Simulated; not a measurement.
# InLi2AuAg2La2Sb4, PBE: a self-consistent calculation at fixed positions

Program: an electronic-structure code (development build), plane waves with its own PAW datasets. The cell is a stack of two films. It was generated, and needn't be a real material.

## Input

Lengths are in Å, energies in eV and positions fractional. Keys for the starting density, mixing and convergence are left out.

```yaml
crystal:
  lattice:
    - [4.457801, -0.024821, -0.075644]
    - [-0.024821, 4.332402, 0.109388]
    - [-0.246356, 0.356255, 14.399898]
  atoms:
    - { symbol: In, position: [0.424819, 0.984196, 0.191534] }
    - { symbol: Li, position: [0.400039, 0.594931, 0.084368] }
    - { symbol: Au, position: [0.968597, 0.978452, 0.052948] }
    - { symbol: Li, position: [0.964209, 0.470202, 0.182593] }
    - { symbol: Ag, position: [0.072264, 0.634017, 0.370262] }
    - { symbol: Ag, position: [0.537175, 0.18077, 0.347607] }
    - { symbol: La, position: [0.534371, 0.646909, 0.878447] }
    - { symbol: La, position: [0.075631, 0.191661, 0.508293] }
    - { symbol: Sb, position: [0.543629, 0.649686, 0.590498] }
    - { symbol: Sb, position: [0.048814, 0.163589, 0.813787] }
    - { symbol: Sb, position: [0.064475, 0.621622, 0.702748] }
    - { symbol: Sb, position: [0.578354, 0.161958, 0.710779] }
kpoints:
  mp_grid: { grid: [4, 4, 2], shift: [0.0, 0.0, 0.5] }
magnetization:
  spin_polarized: false
scf:
  occupations: { method: fermi_dirac }
  lower_state_search: "off"
hamiltonian:
  pseudopotentials: { kind: paw }
  xc: pbe
basis:
  ecutwfc: 420
```

## Result

- Free energy: -72771.2345 eV per cell, -6064.2695 eV per atom (its zero depends on the PAW datasets)
- Energy extrapolated to zero smearing: -72771.1049 eV per cell
- Valence electrons: 158
- k-points at the start of the run: 16
- Spin: not polarised

Electrons near each atom are the smooth valence density's integral over a sphere (radii in Å: In 1.40, Li 1.40, Au 1.40, Ag 1.40, La 1.40, Sb 1.40). The spheres may overlap, only waves up to 11 Å⁻¹ are summed, and the values aren't ionic charges.

| Atom | Electrons |
|---|---|
| In 1 | 11.55 |
| Li 2 | 2.90 |
| Au 3 | 17.75 |
| Li 4 | 2.62 |
| Ag 5 | 18.05 |
| Ag 6 | 18.08 |
| La 7 | 8.32 |
| La 8 | 8.33 |
| Sb 9 | 13.39 |
| Sb 10 | 13.57 |
| Sb 11 | 13.54 |
| Sb 12 | 13.53 |

Long-wave Fourier components of the smooth valence density, as its integral over the cell times exp(-iG·r), in electrons:

| h k l | d, Å | Re | Im |
|---|---|---|---|
| 0 0 1 | 14.380 | -15.0 | 6.32 |
| 0 0 2 | 7.190 | -19.7 | 2.92 |
| 0 0 3 | 4.793 | 20.7 | -27.0 |
| 1 0 0 | 4.456 | 5.01 | -6.67 |
| 0 1 0 | 4.328 | 12.0 | -1.81 |
| 1 0 -1 | 4.297 | 17.4 | -1.85 |
| 1 0 1 | 4.216 | 6.29 | 7.46 |
| 0 1 1 | 4.203 | 23.2 | -9.93 |
| 0 1 -1 | 4.089 | 20.2 | 12.5 |
| 1 0 -2 | 3.846 | 7.59 | -2.49 |
| 0 1 2 | 3.792 | 13.3 | 4.28 |
| 1 0 2 | 3.732 | 16.9 | 9.43 |
| 0 1 -2 | 3.629 | -12.8 | 19.5 |
| 0 0 4 | 3.595 | -19.8 | -15.7 |

This state isn't known to be the ground state.
